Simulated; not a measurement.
# YGe2Rh2, PBE: a self-consistent calculation at fixed positions

Program: an electronic-structure code (development build), plane waves with its own PAW datasets. The cell is a known structure type with other elements put in, then strained and with its atoms displaced. It was generated, and needn't be a real material.

## Input

Lengths are in Å, energies in eV and positions fractional. Keys for the starting density, mixing and convergence are left out.

```yaml
crystal:
  lattice:
    - [0.040783, 4.034565, 0.02312]
    - [4.040543, 0.040783, -0.015742]
    - [2.060033, 2.009226, -5.058549]
  atoms:
    - { symbol: "Y", position: [0.028979, 0.001963, 0.962998] }
    - { symbol: Ge, position: [0.388509, 0.403823, 0.251376] }
    - { symbol: Ge, position: [0.653217, 0.622441, 0.752609] }
    - { symbol: Rh, position: [0.770295, 0.231127, 0.494895] }
    - { symbol: Rh, position: [0.233288, 0.749877, 0.493754] }
kpoints:
  mp_grid: { grid: [5, 5, 4], shift: [0.0, 0.5, 0.0] }
magnetization:
  spin_polarized: false
scf:
  occupations: { method: fermi_dirac, width: 0.0322 }
  lower_state_search: "off"
hamiltonian:
  pseudopotentials: { kind: paw }
  xc: pbe
basis:
  ecutwfc: 420
```

## Result

- Free energy: -25247.9672 eV per cell, -5049.5934 eV per atom (its zero depends on the PAW datasets)
- Energy extrapolated to zero smearing: -25247.9629 eV per cell
- Valence electrons: 73
- k-points at the start of the run: 51
- Spin: not polarised

Electrons near each atom are the smooth valence density's integral over a sphere (radii in Å: Y 1.40, Ge 1.40, Rh 1.40). The spheres may overlap, only waves up to 11 Å⁻¹ are summed, and the values aren't ionic charges.

| Atom | Electrons |
|---|---|
| Y 1 | 8.90 |
| Ge 2 | 13.64 |
| Ge 3 | 13.65 |
| Rh 4 | 16.66 |
| Rh 5 | 16.74 |

Long-wave Fourier components of the smooth valence density, as its integral over the cell times exp(-iG·r), in electrons:

| h k l | d, Å | Re | Im |
|---|---|---|---|
| 0 0 1 | 5.062 | -20.6 | 0.86 |
| 0 1 1 | 3.762 | -8.72 | 2.62 |
| 1 0 0 | 3.762 | -5.07 | 0.69 |
| 0 1 0 | 3.742 | -8.64 | 1.40 |
| 1 0 1 | 3.733 | -12.4 | 2.54 |
| 1 1 1 | 2.884 | 2.71 | -5.83 |
| 1 -1 0 | 2.826 | 3.19 | -0.29 |
| 1 0 -1 | 2.603 | 14.9 | -3.22 |
| 0 1 2 | 2.600 | 18.4 | 0.58 |
| 0 1 -1 | 2.580 | 14.1 | -1.86 |
| 1 0 2 | 2.574 | 18.0 | -0.50 |
| 0 0 2 | 2.531 | 4.31 | 3.61 |
| 1 1 0 | 2.509 | 22.9 | -0.08 |
| 1 1 2 | 2.503 | 21.0 | 3.45 |

This state isn't known to be the ground state.
